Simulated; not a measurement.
# NbRu3, r2SCAN +U: a self-consistent calculation at fixed positions

Program: an electronic-structure code (development build), plane waves with its own PAW datasets. The cell is a known structure type with other elements put in, at an estimated volume. It was generated, and needn't be a real material.

## Input

Lengths are in Å, energies in eV and positions fractional. Keys for the starting density, mixing and convergence are left out.

```yaml
crystal:
  lattice:
    - [3.791446, 0.0, 0.0]
    - [0.0, 3.791446, 0.0]
    - [0.0, 0.0, 3.791446]
  atoms:
    - { symbol: Nb, position: [0.0, 0.0, 0.0] }
    - { symbol: Ru, position: [0.0, 0.5, 0.5] }
    - { symbol: Ru, position: [0.5, 0.0, 0.5] }
    - { symbol: Ru, position: [0.5, 0.5, 0.0] }
kpoints:
  mp_grid: { grid: [5, 5, 5], shift: [0.0, 0.0, 0.0] }
magnetization:
  spin_polarized: false
scf:
  occupations: { method: fermi_dirac }
  lower_state_search: "off"
hamiltonian:
  pseudopotentials: { kind: paw }
  xc: r2scan
  hubbard:
    projectors: all-electron-ortho-atomic
    sites: [{ species: Ru, l: d, u_eff: 3.53 }]
basis:
  ecutwfc: 500
```

## Result

- Free energy: -22225.9352 eV per cell, -5556.4838 eV per atom (its zero depends on the PAW datasets)
- Energy extrapolated to zero smearing: -22225.8688 eV per cell
- Valence electrons: 61
- k-points at the start of the run: 10
- Spin: not polarised

Electrons near each atom are the smooth valence density's integral over a sphere (radii in Å: Nb 1.40, Ru 1.40). The spheres may overlap, only waves up to 11 Å⁻¹ are summed, and the values aren't ionic charges.

| Atom | Electrons |
|---|---|
| Nb 1 | 11.68 |
| Ru 2 | 15.64 |
| Ru 3 | 15.64 |
| Ru 4 | 15.64 |

Eigenvalues of the Hubbard occupation matrices (for one spin):

- Ru 2 4d: 0.67 0.69 0.69 0.80 0.84
- Ru 3 4d: 0.67 0.69 0.69 0.80 0.84
- Ru 4 4d: 0.67 0.69 0.69 0.80 0.84

Long-wave Fourier components of the smooth valence density, as its integral over the cell times exp(-iG·r), in electrons:

| h k l | d, Å | Re | Im |
|---|---|---|---|
| 0 0 1 | 3.791 | -3.17 | 0.00 |
| 0 1 0 | 3.791 | -3.17 | 0.00 |
| 1 0 0 | 3.791 | -3.17 | 0.00 |
| 0 1 1 | 2.681 | -2.80 | 0.00 |
| 0 1 -1 | 2.681 | -2.80 | 0.00 |
| 1 0 1 | 2.681 | -2.80 | 0.00 |
| 1 0 -1 | 2.681 | -2.80 | 0.00 |
| 1 1 0 | 2.681 | -2.80 | 0.00 |
| 1 -1 0 | 2.681 | -2.80 | 0.00 |
| 1 1 1 | 2.189 | 24.3 | 0.00 |
| 1 1 -1 | 2.189 | 24.3 | 0.00 |
| 1 -1 1 | 2.189 | 24.3 | 0.00 |
| 1 -1 -1 | 2.189 | 24.3 | 0.00 |
| 0 0 2 | 1.896 | 19.0 | 0.00 |

This state isn't known to be the ground state.
